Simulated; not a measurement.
# Eu2Au6P5, LDA: a self-consistent calculation at fixed positions

Program: an electronic-structure code (development build), plane waves with its own PAW datasets. The cell is a known structure type with other elements put in, at an estimated volume. It was generated, and needn't be a real material.

## Input

Lengths are in Å, energies in eV and positions fractional. Keys for the starting density, mixing and convergence are left out.

```yaml
crystal:
  lattice:
    - [0.0, 4.32543, 0.0]
    - [4.32543, 0.0, 0.0]
    - [2.162715, 2.162715, -12.951383]
  atoms:
    - { symbol: Eu, position: [0.35112, 0.35112, 0.29776] }
    - { symbol: Eu, position: [0.64888, 0.64888, 0.70224] }
    - { symbol: Au, position: [0.05213, 0.55213, 0.89574] }
    - { symbol: Au, position: [0.55213, 0.05213, 0.89574] }
    - { symbol: Au, position: [0.94787, 0.44787, 0.10426] }
    - { symbol: Au, position: [0.44787, 0.94787, 0.10426] }
    - { symbol: Au, position: [0.75, 0.25, 0.5] }
    - { symbol: Au, position: [0.25, 0.75, 0.5] }
    - { symbol: P, position: [0.5, 0.5, 0.0] }
    - { symbol: P, position: [0.10411, 0.10411, 0.79178] }
    - { symbol: P, position: [0.89589, 0.89589, 0.20822] }
    - { symbol: P, position: [0.19803, 0.19803, 0.60394] }
    - { symbol: P, position: [0.80197, 0.80197, 0.39606] }
kpoints:
  mp_grid: { grid: [4, 4, 2], shift: [0.5, 0.5, 0.5] }
magnetization:
  spin_polarized: false
scf:
  occupations: { method: fermi_dirac }
  lower_state_search: "off"
hamiltonian:
  pseudopotentials: { kind: paw }
  xc: lda
basis:
  ecutwfc: 420
```

## Result

- Free energy: -97942.6798 eV per cell, -7534.0523 eV per atom (its zero depends on the PAW datasets)
- Energy extrapolated to zero smearing: -97941.7718 eV per cell
- Valence electrons: 173
- k-points at the start of the run: 10
- Spin: not polarised

Electrons near each atom are the smooth valence density's integral over a sphere (radii in Å: Eu 1.40, Au 1.40, P 1.39). The spheres may overlap, only waves up to 11 Å⁻¹ are summed, and the values aren't ionic charges.

| Atom | Electrons |
|---|---|
| Eu 1 | 14.72 |
| Eu 2 | 14.72 |
| Au 3 | 18.05 |
| Au 4 | 18.05 |
| Au 5 | 18.05 |
| Au 6 | 18.05 |
| Au 7 | 18.01 |
| Au 8 | 18.01 |
| P 9 | 4.85 |
| P 10 | 4.62 |
| P 11 | 4.62 |
| P 12 | 4.61 |
| P 13 | 4.61 |

Long-wave Fourier components of the smooth valence density, as its integral over the cell times exp(-iG·r), in electrons:

| h k l | d, Å | Re | Im |
|---|---|---|---|
| 0 0 1 | 12.951 | 11.7 | 0.00 |
| 0 0 2 | 6.476 | 26.4 | 0.00 |
| 0 0 3 | 4.317 | -32.0 | 0.00 |
| 0 1 0 | 4.266 | -11.0 | 0.00 |
| 0 1 1 | 4.266 | -11.0 | 0.00 |
| 1 0 0 | 4.266 | -11.0 | 0.00 |
| 1 0 1 | 4.266 | -11.0 | 0.00 |
| 0 1 2 | 3.867 | 12.9 | 0.00 |
| 0 1 -1 | 3.867 | 12.9 | 0.00 |
| 1 0 2 | 3.867 | 12.9 | 0.00 |
| 1 0 -1 | 3.867 | 12.9 | 0.00 |
| 0 1 3 | 3.320 | -1.30 | 0.00 |
| 0 1 -2 | 3.320 | -1.30 | 0.00 |
| 1 0 3 | 3.320 | -1.30 | 0.00 |

This state isn't known to be the ground state.
